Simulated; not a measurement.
# Cs2I6Pt, r2SCAN: a self-consistent calculation at fixed positions

Program: an electronic-structure code (development build), plane waves with its own PAW datasets. The cell is a known structure type with other elements put in, at an estimated volume. It was generated, and needn't be a real material.

## Input

Lengths are in Å, energies in eV and positions fractional. Keys for the starting density, mixing and convergence are left out.

```yaml
crystal:
  lattice:
    - [0.0, 5.58393, 5.58393]
    - [5.58393, 0.0, 5.58393]
    - [5.58393, 5.58393, 0.0]
  atoms:
    - { symbol: Cs, position: [0.25, 0.25, 0.25] }
    - { symbol: Cs, position: [0.75, 0.75, 0.75] }
    - { symbol: I, position: [0.2392, 0.2392, 0.7608] }
    - { symbol: I, position: [0.7608, 0.7608, 0.2392] }
    - { symbol: I, position: [0.7608, 0.2392, 0.2392] }
    - { symbol: I, position: [0.2392, 0.7608, 0.7608] }
    - { symbol: I, position: [0.2392, 0.7608, 0.2392] }
    - { symbol: I, position: [0.7608, 0.2392, 0.7608] }
    - { symbol: Pt, position: [0.0, 0.0, 0.0] }
kpoints:
  mp_grid: { grid: [3, 3, 3], shift: [0.0, 0.0, 0.0] }
magnetization:
  spin_polarized: false
scf:
  occupations: { method: fermi_dirac }
  lower_state_search: "off"
hamiltonian:
  pseudopotentials: { kind: paw }
  xc: r2scan
basis:
  ecutwfc: 500
```

## Result

- Free energy: -69085.3638 eV per cell, -7676.1515 eV per atom (its zero depends on the PAW datasets)
- Energy extrapolated to zero smearing: -69085.3594 eV per cell
- Valence electrons: 138
- k-points at the start of the run: 4
- Spin: not polarised

Electrons near each atom are the smooth valence density's integral over a sphere (radii in Å: Cs 1.40, I 1.40, Pt 1.40). The spheres may overlap, only waves up to 11 Å⁻¹ are summed, and the values aren't ionic charges.

| Atom | Electrons |
|---|---|
| Cs 1 | 6.69 |
| Cs 2 | 6.69 |
| I 3 | 15.12 |
| I 4 | 15.12 |
| I 5 | 15.12 |
| I 6 | 15.12 |
| I 7 | 15.12 |
| I 8 | 15.12 |
| Pt 9 | 17.01 |

Long-wave Fourier components of the smooth valence density, as its integral over the cell times exp(-iG·r), in electrons:

| h k l | d, Å | Re | Im |
|---|---|---|---|
| 0 0 1 | 6.448 | 22.0 | 0.00 |
| 0 1 0 | 6.448 | 22.0 | 0.00 |
| 1 0 0 | 6.448 | 22.0 | 0.00 |
| 1 1 1 | 6.448 | 22.0 | 0.00 |
| 0 1 1 | 5.584 | 31.6 | 0.00 |
| 1 0 1 | 5.584 | 31.6 | 0.00 |
| 1 1 0 | 5.584 | 31.6 | 0.00 |
| 0 1 -1 | 3.948 | -2.09 | 0.00 |
| 1 0 -1 | 3.948 | -2.09 | 0.00 |
| 1 1 2 | 3.948 | -2.09 | 0.00 |
| 1 -1 0 | 3.948 | -2.09 | 0.00 |
| 1 2 1 | 3.948 | -2.09 | 0.00 |
| 2 1 1 | 3.948 | -2.09 | 0.00 |
| 0 1 2 | 3.367 | 10.4 | 0.00 |

This state isn't known to be the ground state.
